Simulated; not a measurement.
# Ca2Cl2F2, r2SCAN: a self-consistent calculation at fixed positions

Program: an electronic-structure code (development build), plane waves with its own PAW datasets. The cell is strained, with displaced atoms. It was generated, and needn't be a real material.

## Input

Lengths are in Å, energies in eV and positions fractional. Keys for the starting density, mixing and convergence are left out.

```yaml
crystal:
  lattice:
    - [3.860768, -0.083548, -0.007396]
    - [-0.083548, 3.915422, -0.0267]
    - [-0.012949, -0.04675, 6.956571]
  atoms:
    - { symbol: Ca, position: [0.232639, 0.249952, 0.205663] }
    - { symbol: Ca, position: [0.749074, 0.732053, 0.799418] }
    - { symbol: Cl, position: [0.236913, 0.264339, 0.656556] }
    - { symbol: Cl, position: [0.752188, 0.754606, 0.358217] }
    - { symbol: F, position: [0.747145, 0.257448, 0.997141] }
    - { symbol: F, position: [0.244676, 0.767183, 0.007081] }
kpoints:
  mp_grid: { grid: [5, 5, 3], shift: [0.0, 0.0, 0.5] }
magnetization:
  spin_polarized: false
scf:
  occupations: { method: fermi_dirac }
  lower_state_search: "off"
hamiltonian:
  pseudopotentials: { kind: paw }
  xc: r2scan
basis:
  ecutwfc: 500
```

## Result

- Free energy: -7445.0705 eV per cell, -1240.8451 eV per atom (its zero depends on the PAW datasets)
- Energy extrapolated to zero smearing: -7445.0705 eV per cell
- Valence electrons: 48
- k-points at the start of the run: 38
- Spin: not polarised

Electrons near each atom are the smooth valence density's integral over a sphere (radii in Å: Ca 1.40, Cl 1.28, F 0.96). The spheres may overlap, only waves up to 11 Å⁻¹ are summed, and the values aren't ionic charges.

| Atom | Electrons |
|---|---|
| Ca 1 | 8.36 |
| Ca 2 | 8.37 |
| Cl 3 | 6.29 |
| Cl 4 | 6.28 |
| F 5 | 6.76 |
| F 6 | 6.76 |

Long-wave Fourier components of the smooth valence density, as its integral over the cell times exp(-iG·r), in electrons:

| h k l | d, Å | Re | Im |
|---|---|---|---|
| 0 0 1 | 6.956 | 11.2 | 0.09 |
| 0 1 0 | 3.912 | -0.68 | -0.05 |
| 1 0 0 | 3.858 | 1.25 | 0.06 |
| 0 0 2 | 3.478 | -1.02 | 0.25 |
| 0 1 -1 | 3.430 | 4.92 | 0.95 |
| 0 1 1 | 3.390 | -4.34 | -1.29 |
| 1 0 -1 | 3.380 | 5.41 | 0.34 |
| 1 0 1 | 3.368 | -5.33 | -0.56 |
| 1 -1 0 | 2.808 | 6.26 | -0.49 |
| 1 1 0 | 2.690 | -5.65 | -1.54 |
| 0 1 -2 | 2.617 | 11.1 | 0.71 |
| 1 -1 1 | 2.610 | -9.97 | -1.15 |
| 1 -1 -1 | 2.598 | -11.2 | -1.57 |
| 1 0 -2 | 2.589 | 10.9 | 1.14 |

This state isn't known to be the ground state.
